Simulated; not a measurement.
# BeK4P2, r2SCAN: a self-consistent calculation at fixed positions

Program: an electronic-structure code (development build), plane waves with its own PAW datasets. The cell is a known structure type with other elements put in, then strained and with its atoms displaced. It was generated, and needn't be a real material.

## Input

Lengths are in Å, energies in eV and positions fractional. Keys for the starting density, mixing and convergence are left out.

```yaml
crystal:
  lattice:
    - [2.876851, 4.987342, -0.015075]
    - [-2.794278, 4.939668, -0.022844]
    - [-0.015763, -3.342144, 8.724761]
  atoms:
    - { symbol: Be, position: [0.054392, 0.979562, 0.999164] }
    - { symbol: K, position: [0.408184, 0.348451, 0.124905] }
    - { symbol: K, position: [0.634456, 0.643935, 0.870066] }
    - { symbol: P, position: [0.154473, 0.061502, 0.249479] }
    - { symbol: P, position: [0.911614, 0.908213, 0.757454] }
    - { symbol: K, position: [0.176047, 0.234063, 0.620448] }
    - { symbol: K, position: [0.797739, 0.824533, 0.403646] }
kpoints:
  mp_grid: { grid: [4, 4, 2], shift: [0.0, 0.5, 0.0] }
magnetization:
  spin_polarized: false
scf:
  occupations: { method: fermi_dirac }
  lower_state_search: "off"
hamiltonian:
  pseudopotentials: { kind: paw }
  xc: r2scan
basis:
  ecutwfc: 500
```

## Result

- Free energy: -7784.6294 eV per cell, -1112.0899 eV per atom (its zero depends on the PAW datasets)
- Energy extrapolated to zero smearing: -7784.6293 eV per cell
- Valence electrons: 48
- k-points at the start of the run: 16
- Spin: not polarised

Electrons near each atom are the smooth valence density's integral over a sphere (radii in Å: Be 1.31, K 1.40, P 1.39). The spheres may overlap, only waves up to 11 Å⁻¹ are summed, and the values aren't ionic charges.

| Atom | Electrons |
|---|---|
| Be 1 | 1.76 |
| K 2 | 7.83 |
| K 3 | 7.83 |
| P 4 | 4.32 |
| P 5 | 4.38 |
| K 6 | 7.83 |
| K 7 | 7.84 |

Long-wave Fourier components of the smooth valence density, as the integral over the cell of the density times exp(-iG·r), in electrons:

| h k l | d, Å | Re | Im |
|---|---|---|---|
| 0 0 1 | 8.712 | 0.69 | 1.10 |
| 1 1 -1 | 4.883 | 0.96 | 0.30 |
| 1 0 0 | 4.871 | 1.24 | 0.28 |
| 0 1 0 | 4.800 | 3.27 | -0.09 |
| 1 0 -1 | 4.639 | -6.36 | -3.02 |
| 1 1 0 | 4.628 | -8.01 | 0.71 |
| 0 1 -1 | 4.588 | -4.33 | 1.70 |
| 0 0 2 | 4.356 | -3.65 | -0.12 |
| 1 1 -2 | 3.967 | -7.46 | 1.93 |
| 1 0 1 | 3.948 | -11.6 | 2.16 |
| 0 1 1 | 3.903 | -9.28 | -1.78 |
| 1 0 -2 | 3.600 | 16.1 | 1.68 |
| 1 1 1 | 3.585 | 15.1 | -2.27 |
| 0 1 -2 | 3.582 | 17.5 | -0.97 |

This state isn't known to be the ground state.
